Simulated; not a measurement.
# Sb4Fe2, a composed functional: a self-consistent calculation at fixed positions

Program: an electronic-structure code (development build), plane waves with its own PAW datasets. The cell matches entry 1520983 of the Crystallography Open Database, at 1.006 times its volume per atom.

## Input

Lengths are in Å, energies in eV and positions fractional. Keys for the starting density, mixing and convergence are left out.

```yaml
crystal:
  lattice:
    - [5.834841, 0.0, 0.0]
    - [0.0, 6.536264, 0.0]
    - [0.0, 0.0, 3.200495]
  atoms:
    - { symbol: Sb, position: [0.1882, 0.6437, 0.0] }
    - { symbol: Sb, position: [0.8118, 0.3563, 0.0] }
    - { symbol: Sb, position: [0.6882, 0.8563, 0.5] }
    - { symbol: Sb, position: [0.3118, 0.1437, 0.5] }
    - { symbol: Fe, position: [0.0, 0.0, 0.0] }
    - { symbol: Fe, position: [0.5, 0.5, 0.5] }
kpoints:
  mp_grid: { grid: [2, 2, 4], shift: [0, 0, 0] }
magnetization:
  spin_polarized: false
scf:
  occupations: { method: cold, width: 0.1221 }
hamiltonian:
  pseudopotentials: { kind: paw }
  xc:
    exchange: pbe
    correlation: pbe
    exx: { coeff: 0.426, omega: 0.339 }
basis:
  ecutwfc: 420
```

## Result

The hybrid ran on the mesh above. Its free energy and density were then corrected to a 3×3×6 mesh, by adding the change that a PBE run showed between the two meshes.

- Free energy: -34920.5878 eV per cell, -5820.0980 eV per atom (its zero depends on the PAW datasets)
- Valence electrons: 92
- k-points at the start of the run: 12
- Spin: not polarised

Electrons near each atom are the smooth valence density's integral over a sphere (radii in Å: Sb 1.40, Fe 1.40). The spheres may overlap, only waves up to 11 Å⁻¹ are summed, and the values aren't ionic charges.

| Atom | Electrons |
|---|---|
| Sb 1 | 13.18 |
| Sb 2 | 13.18 |
| Sb 3 | 13.18 |
| Sb 4 | 13.18 |
| Fe 5 | 15.93 |
| Fe 6 | 15.93 |

Long-wave Fourier components of the smooth valence density, as its integral over the cell times exp(-iG·r), in electrons:

| h k l | d, Å | Re | Im |
|---|---|---|---|
| 1 1 0 | 4.353 | 16.5 | 0.00 |
| 1 -1 0 | 4.353 | 16.5 | 0.00 |
| 0 2 0 | 3.268 | 15.3 | 0.00 |
| 2 0 0 | 2.917 | -2.14 | 0.00 |
| 0 1 1 | 2.874 | 1.25 | 0.00 |
| 0 1 -1 | 2.874 | 1.25 | 0.00 |
| 1 2 0 | 2.851 | -30.4 | 0.00 |
| 1 -2 0 | 2.851 | 30.4 | 0.00 |
| 1 0 1 | 2.806 | 35.0 | 0.00 |
| 1 0 -1 | 2.806 | 35.0 | 0.00 |
| 2 1 0 | 2.664 | 17.6 | 0.00 |
| 2 -1 0 | 2.664 | -17.6 | 0.00 |
| 1 1 1 | 2.579 | 22.5 | 0.00 |
| 1 1 -1 | 2.579 | 22.5 | 0.00 |

This state isn't known to be the ground state.
